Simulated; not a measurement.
# Er2Cs2Se6Zn2, r2SCAN: a self-consistent calculation at fixed positions

Program: an electronic-structure code (development build), plane waves with its own PAW datasets. The cell matches entry 4317674 of the Crystallography Open Database, at 1.010 times its volume per atom.

## Input

Lengths are in Å, energies in eV and positions fractional. Keys for the starting density, mixing and convergence are left out.

```yaml
crystal:
  lattice:
    - [4.130203, 0.0, 0.0]
    - [2.065101, -7.93413, 0.0]
    - [0.0, 0.0, -10.893276]
  atoms:
    - { symbol: Er, position: [0.0, 0.0, 0.0] }
    - { symbol: Er, position: [0.0, 0.0, 0.5] }
    - { symbol: Cs, position: [0.74114, 0.51772, 0.75] }
    - { symbol: Cs, position: [0.25886, 0.48228, 0.25] }
    - { symbol: Se, position: [0.38191, 0.23618, 0.94343] }
    - { symbol: Se, position: [0.61809, 0.76382, 0.44343] }
    - { symbol: Se, position: [0.61809, 0.76382, 0.05657] }
    - { symbol: Se, position: [0.38191, 0.23618, 0.55657] }
    - { symbol: Se, position: [0.05438, 0.89124, 0.75] }
    - { symbol: Se, position: [0.94562, 0.10876, 0.25] }
    - { symbol: Zn, position: [0.4595, 0.081, 0.75] }
    - { symbol: Zn, position: [0.5405, 0.919, 0.25] }
kpoints:
  mp_grid: { grid: [5, 3, 2], shift: [0.5, 0.0, 0.0] }
magnetization:
  spin_polarized: false
scf:
  occupations: { method: fermi_dirac }
  lower_state_search: standard
hamiltonian:
  pseudopotentials: { kind: paw }
  xc: r2scan
basis:
  ecutwfc: 500
```

## Result

- Free energy: -75103.9029 eV per cell, -6258.6586 eV per atom (its zero depends on the PAW datasets)
- Energy extrapolated to zero smearing: -75103.5246 eV per cell
- Valence electrons: 182
- k-points at the start of the run: 16
- Spin: not polarised

Electrons near each atom are the smooth valence density's integral over a sphere (radii in Å: Er 1.40, Cs 1.40, Se 1.40, Zn 1.40). The spheres may overlap, only waves up to 11 Å⁻¹ are summed, and the values aren't ionic charges.

| Atom | Electrons |
|---|---|
| Er 1 | 19.88 |
| Er 2 | 19.88 |
| Cs 3 | 6.67 |
| Cs 4 | 6.67 |
| Se 5 | 15.11 |
| Se 6 | 15.11 |
| Se 7 | 15.11 |
| Se 8 | 15.11 |
| Se 9 | 15.15 |
| Se 10 | 15.15 |
| Zn 11 | 11.32 |
| Zn 12 | 11.32 |

Long-wave Fourier components of the smooth valence density, as its integral over the cell times exp(-iG·r), in electrons:

| h k l | d, Å | Re | Im |
|---|---|---|---|
| 0 1 0 | 7.934 | 74.1 | 0.00 |
| 0 1 1 | 6.413 | 11.0 | 0.00 |
| 0 1 -1 | 6.413 | -11.0 | 0.00 |
| 0 0 2 | 5.447 | 19.0 | 0.00 |
| 0 1 2 | 4.490 | 11.2 | 0.00 |
| 0 1 -2 | 4.490 | 11.2 | 0.00 |
| 1 0 0 | 3.997 | 1.04 | 0.00 |
| 1 1 0 | 3.997 | 1.04 | 0.00 |
| 0 2 0 | 3.967 | 7.47 | 0.00 |
| 1 0 1 | 3.752 | 16.1 | 0.00 |
| 1 0 -1 | 3.752 | -16.1 | 0.00 |
| 1 1 1 | 3.752 | -16.1 | 0.00 |
| 1 1 -1 | 3.752 | 16.1 | 0.00 |
| 0 2 1 | 3.728 | -3.53 | 0.00 |

This state isn't known to be the ground state.
